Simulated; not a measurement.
# Pt4Pr4Ge4, r2SCAN: a self-consistent calculation at fixed positions

Program: an electronic-structure code (development build), plane waves with its own PAW datasets. The cell is a known structure type with other elements put in, at an estimated volume. It was generated, and needn't be a real material.

## Input

Lengths are in Å, energies in eV and positions fractional. Keys for the starting density, mixing and convergence are left out.

```yaml
crystal:
  lattice:
    - [6.50122, 0.0, 0.0]
    - [0.0, 6.50122, 0.0]
    - [0.0, 0.0, 6.50122]
  atoms:
    - { symbol: Pt, position: [0.41819, 0.41819, 0.41819] }
    - { symbol: Pt, position: [0.08181, 0.58181, 0.91819] }
    - { symbol: Pt, position: [0.91819, 0.08181, 0.58181] }
    - { symbol: Pt, position: [0.58181, 0.91819, 0.08181] }
    - { symbol: Pr, position: [0.13207, 0.13207, 0.13207] }
    - { symbol: Pr, position: [0.36793, 0.86793, 0.63207] }
    - { symbol: Pr, position: [0.63207, 0.36793, 0.86793] }
    - { symbol: Pr, position: [0.86793, 0.63207, 0.36793] }
    - { symbol: Ge, position: [0.83351, 0.83351, 0.83351] }
    - { symbol: Ge, position: [0.66649, 0.16649, 0.33351] }
    - { symbol: Ge, position: [0.33351, 0.66649, 0.16649] }
    - { symbol: Ge, position: [0.16649, 0.33351, 0.66649] }
kpoints:
  mp_grid: { grid: [3, 3, 3], shift: [0.0, 0.0, 0.0] }
magnetization:
  spin_polarized: false
scf:
  occupations: { method: fermi_dirac, width: 0.1056 }
  lower_state_search: standard
hamiltonian:
  pseudopotentials: { kind: paw }
  xc: r2scan
basis:
  ecutwfc: 500
```

## Result

- Free energy: -95160.3304 eV per cell, -7930.0275 eV per atom (its zero depends on the PAW datasets)
- Energy extrapolated to zero smearing: -95159.5745 eV per cell
- Valence electrons: 180
- k-points at the start of the run: 4
- Spin: not polarised

Electrons near each atom are the smooth valence density's integral over a sphere (radii in Å: Pt 1.40, Pr 1.40, Ge 1.40). The spheres may overlap, only waves up to 11 Å⁻¹ are summed, and the values aren't ionic charges.

| Atom | Electrons |
|---|---|
| Pt 1 | 17.24 |
| Pt 2 | 17.24 |
| Pt 3 | 17.24 |
| Pt 4 | 17.24 |
| Pr 5 | 10.33 |
| Pr 6 | 10.33 |
| Pr 7 | 10.33 |
| Pr 8 | 10.33 |
| Ge 9 | 13.43 |
| Ge 10 | 13.43 |
| Ge 11 | 13.43 |
| Ge 12 | 13.43 |

Long-wave Fourier components of the smooth valence density, as its integral over the cell times exp(-iG·r), in electrons:

| h k l | d, Å | Re | Im |
|---|---|---|---|
| 0 1 1 | 4.597 | 0.00 | 27.8 |
| 0 1 -1 | 4.597 | 0.00 | 27.8 |
| 1 0 1 | 4.597 | 0.00 | 27.8 |
| 1 0 -1 | 4.597 | 0.00 | -27.8 |
| 1 1 0 | 4.597 | 0.00 | 27.8 |
| 1 -1 0 | 4.597 | 0.00 | 27.8 |
| 1 1 1 | 3.753 | -19.9 | -10.4 |
| 1 1 -1 | 3.753 | -19.9 | 10.4 |
| 1 -1 1 | 3.753 | -19.9 | 10.4 |
| 1 -1 -1 | 3.753 | -19.9 | -10.4 |
| 0 0 2 | 3.251 | 1.78 | 0.00 |
| 0 2 0 | 3.251 | 1.78 | 0.00 |
| 2 0 0 | 3.251 | 1.78 | 0.00 |
| 0 1 2 | 2.907 | 0.00 | -29.3 |

This state isn't known to be the ground state.
